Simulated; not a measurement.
# SiS2Cl, r2SCAN: a self-consistent calculation at fixed positions

Program: an electronic-structure code (development build), plane waves with its own PAW datasets. The cell is a known structure type with other elements put in, then strained and with its atoms displaced. It was generated, and needn't be a real material.

## Input

Lengths are in Å, energies in eV and positions fractional. Keys for the starting density, mixing and convergence are left out.

```yaml
crystal:
  lattice:
    - [0.010851, 3.27118, 3.312624]
    - [3.3366, -0.011926, 3.335401]
    - [3.273663, 3.23102, 0.051011]
  atoms:
    - { symbol: Si, position: [0.467682, 0.541346, 0.480562] }
    - { symbol: S, position: [0.271895, 0.21651, 0.380796] }
    - { symbol: S, position: [0.725551, 0.76594, 0.797117] }
    - { symbol: Cl, position: [0.934264, 0.978182, 0.03429] }
kpoints:
  mp_grid: { grid: [5, 5, 5], shift: [0.0, 0.0, 0.5] }
magnetization:
  spin_polarized: false
scf:
  occupations: { method: fermi_dirac }
  lower_state_search: "off"
hamiltonian:
  pseudopotentials: { kind: paw }
  xc: r2scan
basis:
  ecutwfc: 500
```

## Result

- Free energy: -3531.0090 eV per cell, -882.7522 eV per atom (its zero depends on the PAW datasets)
- Energy extrapolated to zero smearing: -3530.9629 eV per cell
- Valence electrons: 23
- k-points at the start of the run: 63
- Spin: not polarised

Electrons near each atom are the smooth valence density's integral over a sphere (radii in Å: Si 1.40, S 1.32, Cl 1.28). The spheres may overlap, only waves up to 11 Å⁻¹ are summed, and the values aren't ionic charges.

| Atom | Electrons |
|---|---|
| Si 1 | 2.81 |
| S 2 | 5.14 |
| S 3 | 5.10 |
| Cl 4 | 6.18 |

Long-wave Fourier components of the smooth valence density, as its integral over the cell times exp(-iG·r), in electrons:

| h k l | d, Å | Re | Im |
|---|---|---|---|
| 0 1 0 | 3.830 | 3.94 | 1.08 |
| 1 1 1 | 3.812 | 4.16 | 0.51 |
| 1 0 0 | 3.796 | 1.50 | 1.47 |
| 0 0 1 | 3.734 | 1.26 | -0.17 |
| 0 1 1 | 3.299 | -0.09 | 2.35 |
| 1 1 0 | 3.298 | -1.40 | 1.56 |
| 1 0 1 | 3.257 | 0.32 | 3.86 |
| 1 2 1 | 2.359 | 4.83 | -0.29 |
| 1 -1 0 | 2.336 | 4.99 | 0.59 |
| 2 1 1 | 2.328 | 4.15 | 0.33 |
| 0 1 -1 | 2.307 | 4.25 | 2.07 |
| 1 0 -1 | 2.307 | 4.39 | 2.82 |
| 1 1 2 | 2.299 | 3.52 | -1.80 |
| 0 2 1 | 2.006 | 1.31 | 0.07 |

This state isn't known to be the ground state.
